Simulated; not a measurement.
# Al4As4, PBE: a self-consistent calculation at fixed positions

Program: an electronic-structure code (development build), plane waves with its own PAW datasets. The cell is strained, with displaced atoms. It was generated, and needn't be a real material.

## Input

Lengths are in Å, energies in eV and positions fractional. Keys for the starting density, mixing and convergence are left out.

```yaml
crystal:
  lattice:
    - [-5.913887, 0.088447, 0.108237]
    - [-0.108237, 0.012307, 5.663408]
    - [-3.099509, 5.882384, 2.898129]
  atoms:
    - { symbol: Al, position: [0.982499, 0.006395, 0.007613] }
    - { symbol: Al, position: [0.463237, 0.454498, 0.014519] }
    - { symbol: Al, position: [0.28691, 0.755555, 0.469446] }
    - { symbol: Al, position: [0.723631, 0.286529, 0.484745] }
    - { symbol: As, position: [0.630739, 0.111419, 0.28113] }
    - { symbol: As, position: [0.149269, 0.635538, 0.250527] }
    - { symbol: As, position: [0.887627, 0.863825, 0.755154] }
    - { symbol: As, position: [0.344515, 0.375582, 0.776925] }
kpoints:
  mp_grid: { grid: [4, 4, 3], shift: [0.0, 0.0, 0.0] }
magnetization:
  spin_polarized: false
scf:
  occupations: { method: fermi_dirac, width: 0.1186 }
  lower_state_search: "off"
hamiltonian:
  pseudopotentials: { kind: paw }
  xc: pbe
basis:
  ecutwfc: 420
```

## Result

- Free energy: -21576.9347 eV per cell, -2697.1168 eV per atom (its zero depends on the PAW datasets)
- Energy extrapolated to zero smearing: -21576.9279 eV per cell
- Valence electrons: 72
- k-points at the start of the run: 26
- Spin: not polarised

Electrons near each atom are the smooth valence density's integral over a sphere (radii in Å: Al 1.40, As 1.40). The spheres may overlap, only waves up to 11 Å⁻¹ are summed, and the values aren't ionic charges.

| Atom | Electrons |
|---|---|
| Al 1 | 2.10 |
| Al 2 | 2.08 |
| Al 3 | 2.17 |
| Al 4 | 2.01 |
| As 5 | 14.35 |
| As 6 | 14.23 |
| As 7 | 14.01 |
| As 8 | 14.32 |

Long-wave Fourier components of the smooth valence density, as its integral over the cell times exp(-iG·r), in electrons:

| h k l | d, Å | Re | Im |
|---|---|---|---|
| 0 0 1 | 5.830 | 0.08 | -0.61 |
| 1 0 1 | 5.336 | 2.31 | 0.30 |
| 1 0 0 | 5.208 | 0.88 | -3.47 |
| 0 1 1 | 5.099 | -1.92 | -1.79 |
| 0 1 0 | 5.085 | 0.47 | 1.61 |
| 1 1 1 | 4.166 | -0.47 | -3.57 |
| 1 -1 0 | 4.013 | -0.17 | 2.90 |
| 1 1 2 | 3.428 | -5.63 | -42.6 |
| 1 1 0 | 3.352 | 2.59 | 43.1 |
| 1 -1 1 | 3.334 | 8.69 | 42.7 |
| 1 0 2 | 3.293 | -2.55 | -1.43 |
| 1 -1 -1 | 3.279 | 4.98 | -41.8 |
| 0 1 2 | 3.209 | 3.93 | -1.67 |
| 1 0 -1 | 3.203 | 0.05 | -5.80 |

This state isn't known to be the ground state.
